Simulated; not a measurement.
# Eu3PbOLiIrF6, PBE: a self-consistent calculation at fixed positions

Program: an electronic-structure code (development build), plane waves with its own PAW datasets. The cell is a stack of two films. It was generated, and needn't be a real material.

## Input

Lengths are in Å, energies in eV and positions fractional. Keys for the starting density, mixing and convergence are left out.

```yaml
crystal:
  lattice:
    - [5.033954, 0.026486, 0.015722]
    - [-0.027373, -5.169288, -0.042369]
    - [0.028685, 0.074805, 9.21351]
  atoms:
    - { symbol: Eu, position: [0.850289, 0.242834, 0.404034] }
    - { symbol: Eu, position: [0.824708, 0.764704, 0.138136] }
    - { symbol: Eu, position: [0.350333, 0.246716, 0.133533] }
    - { symbol: Pb, position: [0.345268, 0.746297, 0.388897] }
    - { symbol: O, position: [0.8315, 0.255272, 0.125144] }
    - { symbol: Li, position: [0.292511, 0.704076, 0.821404] }
    - { symbol: Ir, position: [0.812145, 0.202055, 0.831149] }
    - { symbol: F, position: [0.084317, 0.03417, 0.882017] }
    - { symbol: F, position: [0.161752, 0.73512, 0.614167] }
    - { symbol: F, position: [0.592402, 0.910681, 0.78503] }
    - { symbol: F, position: [0.496302, 0.407917, 0.788363] }
    - { symbol: F, position: [0.919464, 0.268056, 0.63562] }
    - { symbol: F, position: [0.966209, 0.516503, 0.870622] }
kpoints:
  mp_grid: { grid: [4, 4, 2], shift: [0.0, 0.5, 0.5] }
magnetization:
  spin_polarized: false
scf:
  occupations: { method: fermi_dirac }
  lower_state_search: "off"
hamiltonian:
  pseudopotentials: { kind: paw }
  xc: pbe
basis:
  ecutwfc: 420
```

## Result

- Free energy: -55745.6863 eV per cell, -4288.1297 eV per atom (its zero depends on the PAW datasets)
- Energy extrapolated to zero smearing: -55744.3761 eV per cell
- Valence electrons: 133
- k-points at the start of the run: 16
- Spin: not polarised

Electrons near each atom are the smooth valence density's integral over a sphere (radii in Å: Eu 1.40, Pb 1.40, O 0.95, Li 1.40, Ir 1.40, F 0.96). The spheres may overlap, only waves up to 11 Å⁻¹ are summed, and the values aren't ionic charges.

| Atom | Electrons |
|---|---|
| Eu 1 | 14.75 |
| Eu 2 | 14.73 |
| Eu 3 | 14.74 |
| Pb 4 | 12.03 |
| O 5 | 5.57 |
| Li 6 | 3.69 |
| Ir 7 | 17.30 |
| F 8 | 6.93 |
| F 9 | 6.65 |
| F 10 | 6.76 |
| F 11 | 6.74 |
| F 12 | 6.77 |
| F 13 | 6.82 |

Long-wave Fourier components of the smooth valence density, as its integral over the cell times exp(-iG·r), in electrons:

| h k l | d, Å | Re | Im |
|---|---|---|---|
| 0 0 1 | 9.213 | 14.0 | 3.96 |
| 0 1 0 | 5.169 | 3.68 | -19.4 |
| 1 0 0 | 5.034 | 16.1 | 17.0 |
| 0 0 2 | 4.606 | -17.1 | 10.0 |
| 0 1 -1 | 4.539 | -2.60 | -8.43 |
| 0 1 1 | 4.477 | 8.88 | -7.71 |
| 1 0 1 | 4.429 | -4.23 | 13.8 |
| 1 0 -1 | 4.406 | 4.99 | 2.45 |
| 1 -1 0 | 3.625 | -17.8 | 12.6 |
| 1 1 0 | 3.587 | 20.1 | -5.14 |
| 0 1 -2 | 3.467 | -5.82 | 0.21 |
| 0 1 2 | 3.411 | 4.34 | 5.05 |
| 1 0 2 | 3.409 | 3.83 | -5.70 |
| 1 -1 1 | 3.392 | 15.4 | -28.1 |

This state isn't known to be the ground state.
